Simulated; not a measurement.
# KP, a composed functional: a self-consistent calculation at fixed positions

Program: an electronic-structure code (development build), plane waves with its own PAW datasets. The cell is a known structure type with other elements put in, at an estimated volume, with no exact symmetry. It was generated, and needn't be a real material.

## Input

Lengths are in Å, energies in eV and positions fractional. Keys for the starting density, mixing and convergence are left out.

```yaml
crystal:
  lattice:
    - [0.05060894, 2.77397188, 2.85218733]
    - [2.80891669, 0.0440889, 2.85870737]
    - [2.76584136, 2.73741759, 0.08716323]
  atoms:
    - { symbol: K, position: [0.072958, 0.043974, 0.993236] }
    - { symbol: P, position: [0.513789, 0.523402, 0.489395] }
kpoints:
  mp_grid: { grid: [6, 6, 6], shift: [0.0, 0.5, 0.5] }
magnetization:
  spin_polarized: false
scf:
  occupations: { method: gaussian, width: 0.1911 }
  lower_state_search: "off"
hamiltonian:
  pseudopotentials: { kind: paw }
  xc: { exchange: b88, correlation: pbe }
basis:
  ecutwfc: 420
```

## Result

- Free energy: -2297.8743 eV per cell, -1148.9371 eV per atom (its zero depends on the PAW datasets)
- Energy extrapolated to zero smearing: -2297.8372 eV per cell
- Valence electrons: 14
- k-points at the start of the run: 108
- Spin: not polarised

Electrons near each atom are the smooth valence density's integral over a sphere (radii in Å: K 1.40, P 1.39). The spheres may overlap, only waves up to 11 Å⁻¹ are summed, and the values aren't ionic charges.

| Atom | Electrons |
|---|---|
| K 1 | 8.19 |
| P 2 | 4.23 |

Long-wave Fourier components of the smooth valence density, as its integral over the cell times exp(-iG·r), in electrons:

| h k l | d, Å | Re | Im |
|---|---|---|---|
| 1 1 1 | 3.266 | 2.15 | -3.13 |
| 0 1 0 | 3.198 | 3.16 | -1.16 |
| 1 0 0 | 3.189 | 2.80 | -2.19 |
| 0 0 1 | 3.133 | 3.33 | 0.10 |
| 1 1 0 | 2.810 | 4.99 | -3.49 |
| 0 1 1 | 2.761 | 5.94 | -1.18 |
| 1 0 1 | 2.733 | 5.62 | -1.85 |
| 1 2 1 | 2.003 | 1.96 | -2.52 |
| 2 1 1 | 1.988 | 1.47 | -2.73 |
| 1 1 2 | 1.944 | 2.48 | -1.70 |
| 1 -1 0 | 1.940 | 2.98 | -0.49 |
| 1 0 -1 | 1.937 | 2.69 | -1.37 |
| 0 1 -1 | 1.931 | 2.87 | -0.92 |
| 2 2 1 | 1.718 | 0.32 | -2.12 |

This state isn't known to be the ground state.
